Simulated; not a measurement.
# Ce2B4Ru4, PBE +U: a self-consistent calculation at fixed positions

Program: an electronic-structure code (development build), plane waves with its own PAW datasets. The cell matches entry 1510973 of the Crystallography Open Database, at 1.041 times its volume per atom.

## Input

Lengths are in Å, energies in eV and positions fractional. Keys for the starting density, mixing and convergence are left out.

```yaml
crystal:
  lattice:
    - [0.0, 4.59020604, 5.08129165]
    - [3.28713142, 0.0, 5.08129165]
    - [3.28713142, 4.59020604, 0.0]
  atoms:
    - { symbol: Ce, position: [0.25, 0.25, 0.25] }
    - { symbol: B, position: [0.5719, 0.9281, 0.5719] }
    - { symbol: B, position: [0.9281, 0.5719, 0.9281] }
    - { symbol: B, position: [0.3134, 0.6866, 0.3134] }
    - { symbol: B, position: [0.6866, 0.3134, 0.6866] }
    - { symbol: Ce, position: [0.0, 0.0, 0.0] }
    - { symbol: Ru, position: [0.8856, 0.8856, 0.6144] }
    - { symbol: Ru, position: [0.6144, 0.6144, 0.8856] }
    - { symbol: Ru, position: [0.3627, 0.3627, 0.6373] }
    - { symbol: Ru, position: [0.6373, 0.6373, 0.3627] }
kpoints:
  mp_grid: { grid: [4, 4, 4], shift: [0.0, 0.0, 0.0] }
magnetization:
  spin_polarized: true
scf:
  occupations: { method: fermi_dirac, width: 0.0127 }
hamiltonian:
  pseudopotentials: { kind: paw }
  xc: pbe
  hubbard: { projectors: atomic, sites: [{ species: Ce, l: f, u_eff: 6.89 }] }
basis:
  ecutwfc: 420
```

## Result

- Free energy: -37292.3196 eV per cell, -3729.2320 eV per atom (its zero depends on the PAW datasets)
- Energy extrapolated to zero smearing: -37292.3176 eV per cell
- Valence electrons: 100
- k-points at the start of the run: 18
- Spin: collinear
- Total spin moment of the cell: about 2.0 μB

Electrons near each atom are the smooth valence density's integral over a sphere (radii in Å: Ce 1.40, B 1.15, Ru 1.40). The spheres may overlap, only waves up to 11 Å⁻¹ are summed, and the values aren't ionic charges. The spin moments are the program's own, from other spheres that don't overlap.

| Atom | Electrons | Spin moment, μB |
|---|---|---|
| Ce 1 | 9.31 | 0.99 |
| B 2 | 3.10 | 0.00 |
| B 3 | 3.10 | 0.00 |
| B 4 | 3.04 | 0.00 |
| B 5 | 3.04 | 0.00 |
| Ce 6 | 9.31 | 0.98 |
| Ru 7 | 15.58 | -0.02 |
| Ru 8 | 15.58 | -0.02 |
| Ru 9 | 15.49 | -0.02 |
| Ru 10 | 15.49 | -0.02 |

Long-wave Fourier components of the smooth valence density, as its integral over the cell times exp(-iG·r), in electrons:

| h k l | d, Å | Re | Im |
|---|---|---|---|
| 1 1 0 | 5.081 | -0.57 | 0.00 |
| 0 1 0 | 4.731 | -10.7 | 11.1 |
| 1 1 1 | 4.731 | -10.7 | -11.1 |
| 1 0 0 | 4.731 | -10.7 | 11.1 |
| 0 0 1 | 4.731 | -10.7 | 11.1 |
| 1 0 1 | 4.590 | -0.34 | 0.00 |
| 2 1 1 | 3.406 | 0.34 | 0.00 |
| 0 1 -1 | 3.406 | 0.34 | 0.00 |
| 1 2 0 | 2.861 | 19.0 | 18.5 |
| 2 2 1 | 2.861 | 19.0 | -18.5 |
| 2 1 0 | 2.861 | 19.0 | 18.5 |
| 1 1 -1 | 2.861 | 19.0 | -18.5 |
| 1 2 1 | 2.760 | 7.51 | 0.00 |
| 1 0 -1 | 2.760 | 7.51 | 0.00 |

This state isn't known to be the ground state. An open f shell has many self-consistent states, and a run often ends in a higher one.
